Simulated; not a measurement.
# Cu2Hf4SeS7, a composed functional: a self-consistent calculation at fixed positions

Program: an electronic-structure code (development build), plane waves with its own PAW datasets. The cell is a crystal's, with a point defect. It was generated, and needn't be a real material.

## Input

Lengths are in Å, energies in eV and positions fractional. Keys for the starting density, mixing and convergence are left out.

```yaml
crystal:
  lattice:
    - [-0.015007, 5.298918, 5.212696]
    - [5.205191, -0.002541, 5.20023]
    - [5.162967, 5.244229, 0.039682]
  atoms:
    - { symbol: Cu, position: [0.119794, 0.110584, 0.167284] }
    - { symbol: Cu, position: [0.861606, 0.918343, 0.886998] }
    - { symbol: Hf, position: [0.505359, 0.453817, 0.53807] }
    - { symbol: Hf, position: [0.987433, 0.563709, 0.517634] }
    - { symbol: Hf, position: [0.437516, 0.533794, 0.010125] }
    - { symbol: Hf, position: [0.511239, 0.004002, 0.507946] }
    - { symbol: Se, position: [0.23949, 0.279366, 0.21856] }
    - { symbol: S, position: [0.225324, 0.699755, 0.755542] }
    - { symbol: S, position: [0.31055, 0.201851, 0.742876] }
    - { symbol: S, position: [0.779944, 0.281626, 0.731385] }
    - { symbol: S, position: [0.762382, 0.191281, 0.302621] }
    - { symbol: S, position: [0.732848, 0.722283, 0.788306] }
    - { symbol: S, position: [0.233378, 0.720799, 0.25602] }
    - { symbol: S, position: [0.720367, 0.779016, 0.234874] }
kpoints:
  mp_grid: { grid: [3, 3, 3], shift: [0.5, 0.5, 0.5] }
magnetization:
  spin_polarized: false
scf:
  occupations: { method: fermi_dirac, width: 0.0362 }
  lower_state_search: "off"
hamiltonian:
  pseudopotentials: { kind: paw }
  xc:
    exchange: { pbe: { weight: 1.0, kappa: 0.609, mu: 0.1133 } }
    correlation: lda
total_charge: -2
basis:
  ecutwfc: 420
```

## Result

- Free energy: -87531.1410 eV per cell, -6252.2244 eV per atom (its zero depends on the PAW datasets)
- Energy extrapolated to zero smearing: -87531.1298 eV per cell
- Valence electrons: 202
- k-points at the start of the run: 14
- Spin: not polarised

Electrons near each atom are the smooth valence density's integral over a sphere (radii in Å: Cu 1.40, Hf 1.40, Se 1.40, S 1.32). The spheres may overlap, only waves up to 11 Å⁻¹ are summed, and the values aren't ionic charges.

| Atom | Electrons |
|---|---|
| Cu 1 | 19.06 |
| Cu 2 | 18.95 |
| Hf 3 | 24.22 |
| Hf 4 | 24.43 |
| Hf 5 | 24.40 |
| Hf 6 | 24.36 |
| Se 7 | 15.59 |
| S 8 | 5.57 |
| S 9 | 5.76 |
| S 10 | 5.59 |
| S 11 | 5.69 |
| S 12 | 5.68 |
| S 13 | 5.96 |
| S 14 | 5.56 |

Long-wave Fourier components of the smooth valence density, as its integral over the cell times exp(-iG·r), in electrons:

| h k l | d, Å | Re | Im |
|---|---|---|---|
| 1 0 0 | 6.055 | -20.0 | -12.3 |
| 0 1 0 | 6.036 | -16.7 | -5.00 |
| 1 1 1 | 6.032 | 19.5 | 2.99 |
| 0 0 1 | 5.971 | -21.1 | -5.18 |
| 1 0 1 | 5.272 | -13.5 | -19.3 |
| 0 1 1 | 5.191 | -8.58 | -2.65 |
| 1 1 0 | 5.186 | -4.79 | 22.4 |
| 1 -1 0 | 3.720 | 36.0 | 5.62 |
| 2 1 1 | 3.716 | -20.5 | -3.19 |
| 1 1 2 | 3.679 | -17.8 | 25.3 |
| 0 1 -1 | 3.679 | 33.9 | 9.92 |
| 1 2 1 | 3.679 | -14.8 | 23.0 |
| 1 0 -1 | 3.659 | 41.1 | -2.94 |
| 2 0 1 | 3.187 | -69.6 | 29.4 |

This state isn't known to be the ground state.
